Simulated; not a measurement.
# Ge2P6, r2SCAN: a self-consistent calculation at fixed positions

Program: an electronic-structure code (development build), plane waves with its own PAW datasets. The cell is a known structure type with other elements put in, at an estimated volume. It was generated, and needn't be a real material. It carries a charge of -1 e.

## Input

Lengths are in Å, energies in eV and positions fractional. Keys for the starting density, mixing and convergence are left out.

```yaml
crystal:
  lattice:
    - [5.058063, 0.0, 0.0]
    - [0.0, 5.058063, 0.0]
    - [0.0, 0.0, 5.058063]
  atoms:
    - { symbol: Ge, position: [0.0, 0.0, 0.0] }
    - { symbol: Ge, position: [0.5, 0.5, 0.5] }
    - { symbol: P, position: [0.25, 0.0, 0.5] }
    - { symbol: P, position: [0.5, 0.75, 0.0] }
    - { symbol: P, position: [0.75, 0.0, 0.5] }
    - { symbol: P, position: [0.5, 0.25, 0.0] }
    - { symbol: P, position: [0.0, 0.5, 0.75] }
    - { symbol: P, position: [0.0, 0.5, 0.25] }
kpoints:
  mp_grid: { grid: [4, 4, 4], shift: [0.0, 0.0, 0.0] }
magnetization:
  spin_polarized: false
scf:
  occupations: { method: gaussian, width: 0.024 }
  lower_state_search: "off"
hamiltonian:
  pseudopotentials: { kind: paw }
  xc: r2scan
total_charge: -1
basis:
  ecutwfc: 500
```

## Result

- Free energy: -13142.4167 eV per cell, -1642.8021 eV per atom (its zero depends on the PAW datasets)
- Energy extrapolated to zero smearing: -13142.4119 eV per cell
- Valence electrons: 59
- k-points at the start of the run: 10
- Spin: not polarised

Electrons near each atom are the smooth valence density's integral over a sphere (radii in Å: Ge 1.40, P 1.39). The spheres may overlap, only waves up to 11 Å⁻¹ are summed, and the values aren't ionic charges.

| Atom | Electrons |
|---|---|
| Ge 1 | 12.88 |
| Ge 2 | 12.88 |
| P 3 | 4.36 |
| P 4 | 4.36 |
| P 5 | 4.36 |
| P 6 | 4.36 |
| P 7 | 4.36 |
| P 8 | 4.36 |

Long-wave Fourier components of the smooth valence density, as the integral over the cell of the density times exp(-iG·r), in electrons:

| h k l | d, Å | Re | Im |
|---|---|---|---|
| 0 1 1 | 3.577 | 16.3 | 0.00 |
| 0 1 -1 | 3.577 | 16.3 | 0.00 |
| 1 0 1 | 3.577 | 16.3 | 0.00 |
| 1 0 -1 | 3.577 | 16.3 | 0.00 |
| 1 1 0 | 3.577 | 16.3 | 0.00 |
| 1 -1 0 | 3.577 | 16.3 | 0.00 |
| 0 0 2 | 2.529 | 19.4 | 0.00 |
| 0 2 0 | 2.529 | 19.4 | 0.00 |
| 2 0 0 | 2.529 | 19.4 | 0.00 |
| 0 1 2 | 2.262 | 2.66 | 0.00 |
| 0 1 -2 | 2.262 | 2.66 | 0.00 |
| 0 2 1 | 2.262 | -2.66 | 0.00 |
| 0 2 -1 | 2.262 | -2.66 | 0.00 |
| 1 0 2 | 2.262 | -2.66 | 0.00 |

This state isn't known to be the ground state.
